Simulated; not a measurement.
# RuO3La, r2SCAN: a self-consistent calculation at fixed positions

Program: an electronic-structure code (development build), plane waves with its own PAW datasets. The cell is a known structure type with other elements put in, at an estimated volume. It was generated, and needn't be a real material.

## Input

Lengths are in Å, energies in eV and positions fractional. Keys for the starting density, mixing and convergence are left out.

```yaml
crystal:
  lattice:
    - [4.08346383, 0.0, 0.0]
    - [0.0, 4.08346383, 0.0]
    - [0.0, 0.0, 4.08346383]
  atoms:
    - { symbol: Ru, position: [0.0, 0.0, 0.0], spin: 5.0 }
    - { symbol: O, position: [0.5, 0.0, 0.0] }
    - { symbol: O, position: [0.0, 0.5, 0.0] }
    - { symbol: O, position: [0.0, 0.0, 0.5] }
    - { symbol: La, position: [0.5, 0.5, 0.5] }
kpoints:
  mp_grid: { grid: [5, 5, 5], shift: [0.0, 0.0, 0.0] }
magnetization:
  spin_polarized: true
scf:
  occupations: { method: fermi_dirac }
hamiltonian:
  pseudopotentials: { kind: paw }
  xc: r2scan
basis:
  ecutwfc: 500
```

## Result

- Free energy: -13864.1986 eV per cell, -2772.8397 eV per atom (its zero depends on the PAW datasets)
- Energy extrapolated to zero smearing: -13864.1478 eV per cell
- Valence electrons: 45
- k-points at the start of the run: 10
- Spin: collinear
- Total spin moment of the cell: about 1.2 μB

Electrons near each atom are the smooth valence density's integral over a sphere (radii in Å: Ru 1.40, O 0.95, La 1.40). The spheres may overlap, only waves up to 11 Å⁻¹ are summed, and the values aren't ionic charges. The spin moments are the program's own, from other spheres that don't overlap.

| Atom | Electrons | Spin moment, μB |
|---|---|---|
| Ru 1 | 15.49 | 0.75 |
| O 2 | 5.70 | 0.07 |
| O 3 | 5.70 | 0.07 |
| O 4 | 5.70 | 0.07 |
| La 5 | 7.97 | -0.01 |

Long-wave Fourier components of the smooth valence density, as the integral over the cell of the density times exp(-iG·r), in electrons:

| h k l | d, Å | Re | Im |
|---|---|---|---|
| 0 0 1 | 4.083 | 11.1 | 0.00 |
| 0 1 0 | 4.083 | 11.1 | 0.00 |
| 1 0 0 | 4.083 | 11.1 | 0.00 |
| 0 1 1 | 2.887 | 8.50 | 0.00 |
| 0 1 -1 | 2.887 | 8.50 | 0.00 |
| 1 0 1 | 2.887 | 8.50 | 0.00 |
| 1 0 -1 | 2.887 | 8.50 | 0.00 |
| 1 1 0 | 2.887 | 8.50 | 0.00 |
| 1 -1 0 | 2.887 | 8.50 | 0.00 |
| 1 1 1 | 2.358 | -6.09 | 0.00 |
| 1 1 -1 | 2.358 | -6.09 | 0.00 |
| 1 -1 1 | 2.358 | -6.09 | 0.00 |
| 1 -1 -1 | 2.358 | -6.09 | 0.00 |
| 0 0 2 | 2.042 | 16.7 | 0.00 |

This state isn't known to be the ground state.
